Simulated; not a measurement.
# Se8Br2Cu6, PBE: a self-consistent calculation at fixed positions

Program: an electronic-structure code (development build), plane waves with its own PAW datasets. The cell is a known structure type with other elements put in, then strained and with its atoms displaced. It was generated, and needn't be a real material.

## Input

Lengths are in Å, energies in eV and positions fractional. Keys for the starting density, mixing and convergence are left out.

```yaml
crystal:
  lattice:
    - [8.156293, 0.240816, -0.124956]
    - [0.208571, 6.885738, -0.006346]
    - [-0.103689, -0.00608, 6.870182]
  atoms:
    - { symbol: Se, position: [0.508363, 0.683376, 0.651914] }
    - { symbol: Se, position: [0.987037, 0.281316, 0.172216] }
    - { symbol: Br, position: [0.501223, 0.69627, 0.997855] }
    - { symbol: Br, position: [0.994701, 0.324238, 0.479635] }
    - { symbol: Se, position: [0.478855, 0.35484, 0.119409] }
    - { symbol: Se, position: [0.018773, 0.662831, 0.616904] }
    - { symbol: Cu, position: [0.267035, 0.168139, 0.978829] }
    - { symbol: Cu, position: [0.246165, 0.838813, 0.513978] }
    - { symbol: Cu, position: [0.756584, 0.199387, 0.986321] }
    - { symbol: Cu, position: [0.741825, 0.829029, 0.498753] }
    - { symbol: Se, position: [0.221803, 0.198096, 0.610118] }
    - { symbol: Se, position: [0.282115, 0.868044, 0.142591] }
    - { symbol: Se, position: [0.777177, 0.147269, 0.599927] }
    - { symbol: Se, position: [0.757476, 0.858665, 0.102103] }
    - { symbol: Cu, position: [0.487867, 0.369261, 0.515524] }
    - { symbol: Cu, position: [0.002587, 0.663851, 0.009498] }
kpoints:
  mp_grid: { grid: [3, 3, 3], shift: [0.5, 0.5, 0.5] }
magnetization:
  spin_polarized: false
scf:
  occupations: { method: fermi_dirac }
  lower_state_search: "off"
hamiltonian:
  pseudopotentials: { kind: paw }
  xc: pbe
basis:
  ecutwfc: 420
```

## Result

- Free energy: -89061.5217 eV per cell, -5566.3451 eV per atom (its zero depends on the PAW datasets)
- Energy extrapolated to zero smearing: -89061.4396 eV per cell
- Valence electrons: 256
- k-points at the start of the run: 14
- Spin: not polarised

Electrons near each atom are the smooth valence density's integral over a sphere (radii in Å: Se 1.40, Br 1.40, Cu 1.40). The spheres may overlap, only waves up to 11 Å⁻¹ are summed, and the values aren't ionic charges.

| Atom | Electrons |
|---|---|
| Se 1 | 15.11 |
| Se 2 | 15.25 |
| Br 3 | 6.24 |
| Br 4 | 6.63 |
| Se 5 | 14.96 |
| Se 6 | 15.01 |
| Cu 7 | 18.44 |
| Cu 8 | 18.40 |
| Cu 9 | 18.37 |
| Cu 10 | 18.42 |
| Se 11 | 15.22 |
| Se 12 | 15.05 |
| Se 13 | 15.05 |
| Se 14 | 14.95 |
| Cu 15 | 18.24 |
| Cu 16 | 18.13 |

Long-wave Fourier components of the smooth valence density, as its integral over the cell times exp(-iG·r), in electrons:

| h k l | d, Å | Re | Im |
|---|---|---|---|
| 1 0 0 | 8.143 | 1.23 | -2.75 |
| 0 1 0 | 6.877 | 13.8 | -2.49 |
| 0 0 1 | 6.868 | -4.07 | 1.98 |
| 1 1 0 | 5.416 | 4.29 | 11.3 |
| 1 0 -1 | 5.330 | 11.6 | 6.71 |
| 1 0 1 | 5.173 | 14.0 | -0.57 |
| 1 -1 0 | 5.106 | 8.27 | -7.64 |
| 0 1 -1 | 4.860 | 8.29 | -16.9 |
| 0 1 1 | 4.858 | -1.10 | -25.0 |
| 1 1 -1 | 4.296 | -8.12 | 2.33 |
| 1 1 1 | 4.211 | -15.8 | 0.17 |
| 1 -1 -1 | 4.135 | -12.8 | -12.6 |
| 2 0 0 | 4.071 | -22.5 | 11.7 |
| 1 -1 1 | 4.061 | -13.6 | -6.98 |

This state isn't known to be the ground state.
